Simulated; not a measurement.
# S8CuFeCr4, PBE: a self-consistent calculation at fixed positions

Program: an electronic-structure code (development build), plane waves with its own PAW datasets. The cell is strained, with displaced atoms. It was generated, and needn't be a real material.

## Input

Lengths are in Å, energies in eV and positions fractional. Keys for the starting density, mixing and convergence are left out.

```yaml
crystal:
  lattice:
    - [0.192556, 5.121431, 5.032102]
    - [5.12272, -0.031422, 5.25608]
    - [4.886516, 5.109205, 0.204782]
  atoms:
    - { symbol: S, position: [0.614264, 0.609023, 0.615428] }
    - { symbol: S, position: [0.178884, 0.60091, 0.608976] }
    - { symbol: S, position: [0.605848, 0.61412, 0.153349] }
    - { symbol: S, position: [0.615232, 0.185122, 0.609975] }
    - { symbol: S, position: [0.128953, 0.128617, 0.12266] }
    - { symbol: S, position: [0.630144, 0.117656, 0.125201] }
    - { symbol: S, position: [0.115531, 0.129448, 0.609063] }
    - { symbol: S, position: [0.147265, 0.599465, 0.132834] }
    - { symbol: Cu, position: [0.735774, 0.753506, 0.758936] }
    - { symbol: Fe, position: [0.004153, 0.989658, 0.992149] }
    - { symbol: Cr, position: [0.372563, 0.37189, 0.393591] }
    - { symbol: Cr, position: [0.877435, 0.371193, 0.380966] }
    - { symbol: Cr, position: [0.377581, 0.384001, 0.850747] }
    - { symbol: Cr, position: [0.371913, 0.870494, 0.391739] }
kpoints:
  mp_grid: { grid: [3, 3, 3], shift: [0.0, 0.5, 0.5] }
magnetization:
  spin_polarized: false
scf:
  occupations: { method: fermi_dirac }
  lower_state_search: "off"
hamiltonian:
  pseudopotentials: { kind: paw }
  xc: pbe
basis:
  ecutwfc: 420
```

## Result

- Free energy: -31836.4333 eV per cell, -2274.0310 eV per atom (its zero depends on the PAW datasets)
- Energy extrapolated to zero smearing: -31836.0557 eV per cell
- Valence electrons: 139
- k-points at the start of the run: 14
- Spin: not polarised

Electrons near each atom are the smooth valence density's integral over a sphere (radii in Å: S 1.32, Cu 1.40, Fe 1.40, Cr 1.40). The spheres may overlap, only waves up to 11 Å⁻¹ are summed, and the values aren't ionic charges.

| Atom | Electrons |
|---|---|
| S 1 | 5.43 |
| S 2 | 5.52 |
| S 3 | 5.38 |
| S 4 | 5.55 |
| S 5 | 5.29 |
| S 6 | 5.38 |
| S 7 | 5.49 |
| S 8 | 5.34 |
| Cu 9 | 18.40 |
| Fe 10 | 15.92 |
| Cr 11 | 13.45 |
| Cr 12 | 13.48 |
| Cr 13 | 13.65 |
| Cr 14 | 13.32 |

Long-wave Fourier components of the smooth valence density, as its integral over the cell times exp(-iG·r), in electrons:

| h k l | d, Å | Re | Im |
|---|---|---|---|
| 0 1 0 | 5.993 | -6.14 | -1.45 |
| 1 1 1 | 5.944 | -5.87 | 2.83 |
| 1 0 0 | 5.638 | -6.61 | -2.56 |
| 0 0 1 | 5.619 | -7.38 | 2.45 |
| 1 0 1 | 5.131 | 1.31 | -0.22 |
| 1 1 0 | 5.027 | 1.68 | -0.80 |
| 0 1 1 | 4.895 | 1.30 | 2.89 |
| 1 2 1 | 3.668 | 28.8 | 4.56 |
| 0 1 -1 | 3.597 | 28.7 | 4.36 |
| 2 1 1 | 3.585 | 28.2 | 4.45 |
| 1 -1 0 | 3.557 | 28.6 | 3.28 |
| 1 1 2 | 3.527 | 28.2 | -3.41 |
| 1 0 -1 | 3.365 | 27.5 | 5.53 |
| 1 2 0 | 3.111 | 25.1 | -28.1 |

This state isn't known to be the ground state.
